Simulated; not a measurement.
# BCaIr4Li2, r2SCAN: a self-consistent calculation at fixed positions

Program: an electronic-structure code (development build), plane waves with its own PAW datasets. The cell is a known structure type with other elements put in, at an estimated volume. It was generated, and needn't be a real material.

## Input

Lengths are in Å, energies in eV and positions fractional. Keys for the starting density, mixing and convergence are left out.

```yaml
crystal:
  lattice:
    - [-2.69165976, 2.69165976, 3.45910514]
    - [2.69165976, -2.69165976, 3.45910514]
    - [2.69165976, 2.69165976, -3.45910514]
  atoms:
    - { symbol: B, position: [0.0, 0.0, 0.0] }
    - { symbol: Ca, position: [0.5, 0.5, 0.0] }
    - { symbol: Ir, position: [0.331, 0.331, 0.378] }
    - { symbol: Ir, position: [0.669, 0.047, 0.0] }
    - { symbol: Ir, position: [0.953, 0.953, 0.622] }
    - { symbol: Ir, position: [0.047, 0.669, 0.0] }
    - { symbol: Li, position: [0.75, 0.25, 0.5] }
    - { symbol: Li, position: [0.25, 0.75, 0.5] }
kpoints:
  mp_grid: { grid: [4, 4, 5], shift: [0.0, 0.0, 0.5] }
magnetization:
  spin_polarized: false
scf:
  occupations: { method: fermi_dirac }
  lower_state_search: "off"
hamiltonian:
  pseudopotentials: { kind: paw }
  xc: r2scan
basis:
  ecutwfc: 500
```

## Result

- Free energy: -50171.8648 eV per cell, -6271.4831 eV per atom (its zero depends on the PAW datasets)
- Energy extrapolated to zero smearing: -50171.7862 eV per cell
- Valence electrons: 87
- k-points at the start of the run: 27
- Spin: not polarised

Electrons near each atom are the smooth valence density's integral over a sphere (radii in Å: B 1.15, Ca 1.40, Ir 1.40, Li 1.40). The spheres may overlap, only waves up to 11 Å⁻¹ are summed, and the values aren't ionic charges.

| Atom | Electrons |
|---|---|
| B 1 | 6.05 |
| Ca 2 | 9.19 |
| Ir 3 | 16.51 |
| Ir 4 | 16.51 |
| Ir 5 | 16.51 |
| Ir 6 | 16.51 |
| Li 7 | 5.37 |
| Li 8 | 5.37 |

Long-wave Fourier components of the smooth valence density, as its integral over the cell times exp(-iG·r), in electrons:

| h k l | d, Å | Re | Im |
|---|---|---|---|
| 0 1 0 | 4.249 | 6.98 | 0.00 |
| 0 1 -1 | 4.249 | 6.98 | 0.00 |
| 1 0 0 | 4.249 | 6.98 | 0.00 |
| 1 0 -1 | 4.249 | 6.98 | 0.00 |
| 0 0 1 | 3.807 | 11.1 | 0.00 |
| 1 -1 0 | 3.807 | 11.1 | 0.00 |
| 1 1 -1 | 3.459 | -5.64 | 0.00 |
| 1 -1 1 | 2.692 | -15.6 | 0.00 |
| 1 -1 -1 | 2.692 | -15.6 | 0.00 |
| 0 2 -1 | 2.560 | 8.51 | -28.3 |
| 1 1 0 | 2.560 | 8.50 | 28.2 |
| 1 1 -2 | 2.560 | 8.50 | 28.2 |
| 2 0 -1 | 2.560 | 8.51 | -28.3 |
| 1 -2 0 | 2.274 | -8.18 | 14.4 |

This state isn't known to be the ground state.
